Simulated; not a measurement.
# Sr2NiBiO2, revPBE: a self-consistent calculation at fixed positions

Program: an electronic-structure code (development build), plane waves with its own PAW datasets. The cell is a known structure type with other elements put in, at an estimated volume. It was generated, and needn't be a real material.

## Input

Lengths are in Å, energies in eV and positions fractional. Keys for the starting density, mixing and convergence are left out.

```yaml
crystal:
  lattice:
    - [2.015066, 3.490193, 0.0]
    - [-2.015066, 3.490193, 0.0]
    - [-2.015066, 1.163394, 9.519294]
  atoms:
    - { symbol: Sr, position: [0.7467, 0.5066, 0.2401] }
    - { symbol: Sr, position: [0.2533, 0.4934, 0.7599] }
    - { symbol: Ni, position: [0.5, 0.0, 0.5] }
    - { symbol: Bi, position: [0.0, 0.0, 0.0] }
    - { symbol: O, position: [0.436, 0.128, 0.308] }
    - { symbol: O, position: [0.564, 0.872, 0.692] }
kpoints:
  mp_grid: { grid: [5, 5, 2], shift: [0.0, 0.0, 0.0] }
magnetization:
  spin_polarized: false
scf:
  occupations: { method: fermi_dirac }
  lower_state_search: "off"
hamiltonian:
  pseudopotentials: { kind: paw }
  xc: revpbe
basis:
  ecutwfc: 420
```

## Result

- Free energy: -26489.2503 eV per cell, -4414.8751 eV per atom (its zero depends on the PAW datasets)
- Energy extrapolated to zero smearing: -26489.1029 eV per cell
- Valence electrons: 65
- k-points at the start of the run: 18
- Spin: not polarised

Electrons near each atom are the smooth valence density's integral over a sphere (radii in Å: Sr 1.40, Ni 1.38, Bi 1.40, O 0.95). The spheres may overlap, only waves up to 11 Å⁻¹ are summed, and the values aren't ionic charges.

| Atom | Electrons |
|---|---|
| Sr 1 | 8.18 |
| Sr 2 | 8.18 |
| Ni 3 | 17.90 |
| Bi 4 | 12.93 |
| O 5 | 5.66 |
| O 6 | 5.66 |

Long-wave Fourier components of the smooth valence density, as its integral over the cell times exp(-iG·r), in electrons:

| h k l | d, Å | Re | Im |
|---|---|---|---|
| 0 0 1 | 9.519 | -6.52 | 0.00 |
| 0 0 2 | 4.760 | 5.16 | 0.00 |
| 0 1 1 | 3.464 | -14.5 | 0.00 |
| 1 0 0 | 3.464 | -14.5 | 0.00 |
| 1 1 0 | 3.464 | -14.5 | 0.00 |
| 1 0 -1 | 3.390 | 19.3 | 0.00 |
| 0 1 0 | 3.390 | 19.3 | 0.00 |
| 1 1 1 | 3.390 | 19.3 | 0.00 |
| 0 0 3 | 3.173 | 0.72 | 0.00 |
| 0 1 2 | 3.136 | 31.5 | 0.00 |
| 1 0 1 | 3.136 | 31.5 | 0.00 |
| 1 1 -1 | 3.136 | 31.5 | 0.00 |
| 0 1 -1 | 2.978 | -2.73 | 0.00 |
| 1 0 -2 | 2.978 | -2.73 | 0.00 |

This state isn't known to be the ground state.
